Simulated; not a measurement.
# Cu3SbS4, r2SCAN +U: a self-consistent calculation at fixed positions

Program: an electronic-structure code (development build), plane waves with its own PAW datasets. The cell matches entry 9011133 of the Crystallography Open Database, at 0.984 times its volume per atom.

## Input

Lengths are in Å, energies in eV and positions fractional. Keys for the starting density, mixing and convergence are left out.

```yaml
crystal:
  lattice:
    - [-2.67843222, 2.67843222, 5.34890623]
    - [2.67843222, -2.67843222, 5.34890623]
    - [2.67843222, 2.67843222, -5.34890623]
  atoms:
    - { symbol: Cu, position: [0.5, 0.5, 0.0] }
    - { symbol: Cu, position: [0.75, 0.25, 0.5] }
    - { symbol: Cu, position: [0.25, 0.75, 0.5] }
    - { symbol: Sb, position: [0.0, 0.0, 0.0] }
    - { symbol: S, position: [0.387, 0.387, 0.51] }
    - { symbol: S, position: [0.613, 0.123, 0.0] }
    - { symbol: S, position: [0.877, 0.877, 0.49] }
    - { symbol: S, position: [0.123, 0.613, 0.0] }
kpoints:
  mp_grid: { grid: [4, 4, 5], shift: [0.0, 0.0, 0.5] }
magnetization:
  spin_polarized: true
scf:
  occupations: { method: fermi_dirac, width: 0.0817 }
hamiltonian:
  pseudopotentials: { kind: paw }
  xc: r2scan
  hubbard:
    projectors: all-electron-ortho-atomic
    sites: [{ species: Cu, l: d, u_eff: 6.32 }]
basis:
  ecutwfc: 500
```

## Result

- Free energy: -30016.9558 eV per cell, -3752.1195 eV per atom (its zero depends on the PAW datasets)
- Energy extrapolated to zero smearing: -30016.9555 eV per cell
- Valence electrons: 96
- k-points at the start of the run: 27
- Spin: collinear, with every site's spin moment under 0.01 μB

Electrons near each atom are the smooth valence density's integral over a sphere (radii in Å: Cu 1.40, Sb 1.40, S 1.32). The spheres may overlap, only waves up to 11 Å⁻¹ are summed, and the values aren't ionic charges.

| Atom | Electrons |
|---|---|
| Cu 1 | 18.74 |
| Cu 2 | 18.89 |
| Cu 3 | 18.89 |
| Sb 4 | 13.20 |
| S 5 | 5.46 |
| S 6 | 5.46 |
| S 7 | 5.46 |
| S 8 | 5.46 |

Long-wave Fourier components of the smooth valence density, as its integral over the cell times exp(-iG·r), in electrons:

| h k l | d, Å | Re | Im |
|---|---|---|---|
| 1 1 -1 | 5.349 | -6.77 | 0.00 |
| 0 1 0 | 4.790 | -5.73 | 0.00 |
| 0 1 -1 | 4.790 | -5.73 | 0.00 |
| 1 0 0 | 4.790 | -5.73 | 0.00 |
| 1 0 -1 | 4.790 | -5.73 | 0.00 |
| 0 0 1 | 3.788 | -5.79 | 0.00 |
| 1 -1 0 | 3.788 | -5.79 | 0.00 |
| 0 2 -1 | 3.091 | 53.4 | -10.9 |
| 1 1 0 | 3.091 | 53.4 | 10.9 |
| 1 1 -2 | 3.091 | 53.4 | 10.9 |
| 2 0 -1 | 3.091 | 53.4 | -10.9 |
| 1 2 -2 | 2.968 | -5.76 | 0.00 |
| 1 2 -1 | 2.968 | -5.76 | 0.00 |
| 2 1 -2 | 2.968 | -5.76 | 0.00 |

This state isn't known to be the ground state.
